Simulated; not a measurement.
# La2Al2O6, PBE: a self-consistent calculation at fixed positions

Program: an electronic-structure code (development build), plane waves with its own PAW datasets. The cell is strained, with displaced atoms. It was generated, and needn't be a real material.

## Input

Lengths are in Å, energies in eV and positions fractional. Keys for the starting density, mixing and convergence are left out.

```yaml
crystal:
  lattice:
    - [2.635419, 1.581587, 4.375437]
    - [-2.60089, 1.594407, 4.349676]
    - [0.028367, -3.137152, 4.348779]
  atoms:
    - { symbol: La, position: [0.242158, 0.249545, 0.254125] }
    - { symbol: La, position: [0.743658, 0.747854, 0.756031] }
    - { symbol: Al, position: [0.007525, 0.000368, 0.000947] }
    - { symbol: Al, position: [0.504059, 0.487579, 0.508844] }
    - { symbol: O, position: [0.778895, 0.7053, 0.25139] }
    - { symbol: O, position: [0.246256, 0.765178, 0.732649] }
    - { symbol: O, position: [0.719596, 0.248644, 0.795038] }
    - { symbol: O, position: [0.221178, 0.267205, 0.755357] }
    - { symbol: O, position: [0.757415, 0.19604, 0.292654] }
    - { symbol: O, position: [0.266815, 0.742084, 0.218764] }
kpoints:
  mp_grid: { grid: [4, 4, 4], shift: [0.5, 0.0, 0.5] }
magnetization:
  spin_polarized: false
scf:
  occupations: { method: fermi_dirac, width: 0.0375 }
  lower_state_search: "off"
hamiltonian:
  pseudopotentials: { kind: paw }
  xc: pbe
basis:
  ecutwfc: 420
```

## Result

- Free energy: -16997.3706 eV per cell, -1699.7371 eV per atom (its zero depends on the PAW datasets)
- Energy extrapolated to zero smearing: -16997.3706 eV per cell
- Valence electrons: 64
- k-points at the start of the run: 32
- Spin: not polarised

Electrons near each atom are the smooth valence density's integral over a sphere (radii in Å: La 1.40, Al 1.40, O 0.95). The spheres may overlap, only waves up to 11 Å⁻¹ are summed, and the values aren't ionic charges.

| Atom | Electrons |
|---|---|
| La 1 | 8.23 |
| La 2 | 8.23 |
| Al 3 | 4.37 |
| Al 4 | 3.84 |
| O 5 | 5.79 |
| O 6 | 5.82 |
| O 7 | 5.82 |
| O 8 | 5.82 |
| O 9 | 5.83 |
| O 10 | 5.82 |

Long-wave Fourier components of the smooth valence density, as the integral over the cell of the density times exp(-iG·r), in electrons:

| h k l | d, Å | Re | Im |
|---|---|---|---|
| 0 0 1 | 4.435 | 0.77 | 0.10 |
| 1 1 1 | 4.358 | 0.79 | -0.04 |
| 1 0 0 | 4.330 | 0.79 | -0.10 |
| 0 1 0 | 4.323 | -0.05 | 0.02 |
| 1 1 0 | 3.840 | 0.62 | 0.35 |
| 1 0 1 | 3.766 | 0.56 | -1.40 |
| 0 1 1 | 3.726 | 0.43 | 0.35 |
| 0 1 -1 | 2.705 | -1.71 | 0.36 |
| 1 0 -1 | 2.693 | -1.72 | 0.41 |
| 1 1 2 | 2.680 | -0.69 | 0.77 |
| 2 1 1 | 2.673 | -1.26 | -0.62 |
| 1 2 1 | 2.655 | -0.95 | -1.84 |
| 1 -1 0 | 2.618 | -1.75 | 0.47 |
| 1 1 -1 | 2.327 | 0.01 | -0.21 |

This state isn't known to be the ground state.
